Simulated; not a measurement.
# Be4Co4B4, a composed functional: a self-consistent calculation at fixed positions

Program: an electronic-structure code (development build), plane waves with its own PAW datasets. The cell is a known structure type with other elements put in, at an estimated volume. It was generated, and needn't be a real material.

## Input

Lengths are in Å, energies in eV and positions fractional. Keys for the starting density, mixing and convergence are left out.

```yaml
crystal:
  lattice:
    - [5.224377, 0.0, 0.0]
    - [0.0, 2.979412, 0.0]
    - [0.0, 0.0, 6.062424]
  atoms:
    - { symbol: Be, position: [0.021, 0.25, 0.18] }
    - { symbol: Be, position: [0.479, 0.75, 0.68] }
    - { symbol: Be, position: [0.521, 0.25, 0.32] }
    - { symbol: Be, position: [0.979, 0.75, 0.82] }
    - { symbol: Co, position: [0.142, 0.25, 0.561] }
    - { symbol: Co, position: [0.358, 0.75, 0.061] }
    - { symbol: Co, position: [0.642, 0.25, 0.939] }
    - { symbol: Co, position: [0.858, 0.75, 0.439] }
    - { symbol: B, position: [0.765, 0.25, 0.623] }
    - { symbol: B, position: [0.735, 0.75, 0.123] }
    - { symbol: B, position: [0.265, 0.25, 0.877] }
    - { symbol: B, position: [0.235, 0.75, 0.377] }
kpoints:
  mp_grid: { grid: [4, 6, 3], shift: [0.0, 0.0, 0.0] }
magnetization:
  spin_polarized: false
scf:
  occupations: { method: fermi_dirac, width: 0.0604 }
  lower_state_search: "off"
hamiltonian:
  pseudopotentials: { kind: paw }
  xc: { exchange: { rpw86: 0.46, rpbe: 0.54 }, correlation: pbe }
basis:
  ecutwfc: 420
```

## Result

- Free energy: -21571.2562 eV per cell, -1797.6047 eV per atom (its zero depends on the PAW datasets)
- Energy extrapolated to zero smearing: -21571.2296 eV per cell
- Valence electrons: 88
- k-points at the start of the run: 24
- Spin: not polarised

Electrons near each atom are the smooth valence density's integral over a sphere (radii in Å: Be 1.31, Co 1.39, B 1.15). The spheres may overlap, only waves up to 11 Å⁻¹ are summed, and the values aren't ionic charges.

| Atom | Electrons |
|---|---|
| Be 1 | 2.40 |
| Be 2 | 2.40 |
| Be 3 | 2.40 |
| Be 4 | 2.40 |
| Co 5 | 18.01 |
| Co 6 | 18.01 |
| Co 7 | 18.01 |
| Co 8 | 18.01 |
| B 9 | 3.32 |
| B 10 | 3.32 |
| B 11 | 3.32 |
| B 12 | 3.32 |

Long-wave Fourier components of the smooth valence density, as its integral over the cell times exp(-iG·r), in electrons:

| h k l | d, Å | Re | Im |
|---|---|---|---|
| 1 0 1 | 3.958 | -31.8 | 0.00 |
| 1 0 -1 | 3.958 | -31.8 | 0.00 |
| 0 0 2 | 3.031 | 35.3 | 0.00 |
| 0 1 1 | 2.674 | 19.5 | 0.00 |
| 0 1 -1 | 2.674 | -19.5 | 0.00 |
| 1 0 2 | 2.622 | -21.0 | 0.00 |
| 1 0 -2 | 2.622 | 21.0 | 0.00 |
| 2 0 0 | 2.612 | -12.8 | 0.00 |
| 2 0 1 | 2.399 | 15.4 | 0.00 |
| 2 0 -1 | 2.399 | -15.4 | 0.00 |
| 1 1 1 | 2.380 | 29.1 | 0.00 |
| 1 1 -1 | 2.380 | 29.1 | 0.00 |
| 1 -1 1 | 2.380 | -29.1 | 0.00 |
| 1 -1 -1 | 2.380 | -29.1 | 0.00 |

This state isn't known to be the ground state.
